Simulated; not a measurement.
# P6Zn6Sc2, a composed functional: a self-consistent calculation at fixed positions

Program: an electronic-structure code (development build), plane waves with its own PAW datasets. The cell is a known structure type with other elements put in, at an estimated volume, with no exact symmetry. It was generated, and needn't be a real material.

## Input

Lengths are in Å, energies in eV and positions fractional. Keys for the starting density, mixing and convergence are left out.

```yaml
crystal:
  lattice:
    - [1.97403395, 3.41819254, 0.00729043]
    - [-1.97097042, 3.41642363, 0.0025077]
    - [0.02361832, 0.02793669, 19.50051706]
  atoms:
    - { symbol: P, position: [0.33863, 0.337853, 0.584126] }
    - { symbol: P, position: [0.639721, 0.623437, 0.087222] }
    - { symbol: P, position: [0.349298, 0.29369, 0.914659] }
    - { symbol: P, position: [0.660276, 0.668949, 0.417761] }
    - { symbol: Zn, position: [0.327678, 0.352313, 0.13602] }
    - { symbol: Zn, position: [0.626084, 0.688615, 0.625204] }
    - { symbol: Zn, position: [0.316796, 0.340584, 0.359322] }
    - { symbol: Zn, position: [0.720583, 0.594661, 0.868381] }
    - { symbol: Zn, position: [0.346743, 0.336345, 0.749779] }
    - { symbol: Zn, position: [0.659205, 0.663306, 0.255347] }
    - { symbol: P, position: [0.359081, 0.294491, 0.250035] }
    - { symbol: P, position: [0.638606, 0.695898, 0.750269] }
    - { symbol: Sc, position: [0.909176, 0.00625, 0.988525] }
    - { symbol: Sc, position: [0.00578, 0.964202, 0.499137] }
kpoints:
  mp_grid: { grid: [5, 5, 1], shift: [0.0, 0.0, 0.5] }
magnetization:
  spin_polarized: false
scf:
  occupations: { method: fermi_dirac }
  lower_state_search: "off"
hamiltonian:
  pseudopotentials: { kind: paw }
  xc: { exchange: { b88: 0.48, slater: 0.52 }, correlation: lyp }
basis:
  ecutwfc: 420
```

## Result

- Free energy: -28231.8091 eV per cell, -2016.5578 eV per atom (its zero depends on the PAW datasets)
- Energy extrapolated to zero smearing: -28231.7866 eV per cell
- Valence electrons: 124
- k-points at the start of the run: 13
- Spin: not polarised

Electrons near each atom are the smooth valence density's integral over a sphere (radii in Å: P 1.39, Zn 1.40, Sc 1.40). The spheres may overlap, only waves up to 11 Å⁻¹ are summed, and the values aren't ionic charges.

| Atom | Electrons |
|---|---|
| P 1 | 4.62 |
| P 2 | 4.54 |
| P 3 | 4.70 |
| P 4 | 4.54 |
| Zn 5 | 11.49 |
| Zn 6 | 11.40 |
| Zn 7 | 11.43 |
| Zn 8 | 11.44 |
| Zn 9 | 11.56 |
| Zn 10 | 11.57 |
| P 11 | 5.10 |
| P 12 | 4.86 |
| Sc 13 | 9.49 |
| Sc 14 | 9.43 |

Long-wave Fourier components of the smooth valence density, as its integral over the cell times exp(-iG·r), in electrons:

| h k l | d, Å | Re | Im |
|---|---|---|---|
| 0 0 1 | 19.500 | -0.61 | -0.27 |
| 0 0 2 | 9.750 | -7.68 | 2.05 |
| 0 0 3 | 6.500 | 0.05 | 5.01 |
| 0 0 4 | 4.875 | -2.88 | -1.36 |
| 0 0 5 | 3.900 | -2.19 | 5.61 |
| 1 0 0 | 3.418 | -21.5 | 2.67 |
| 1 1 0 | 3.417 | -17.1 | 3.59 |
| 0 1 0 | 3.415 | -22.8 | -0.80 |
| 1 0 1 | 3.369 | -6.74 | 5.56 |
| 1 1 1 | 3.368 | 7.46 | 4.58 |
| 1 0 -1 | 3.365 | 9.99 | 4.62 |
| 0 1 -1 | 3.365 | 3.19 | -5.82 |
| 1 1 -1 | 3.364 | -6.53 | 1.06 |
| 0 1 1 | 3.364 | -8.56 | -4.29 |

This state isn't known to be the ground state.
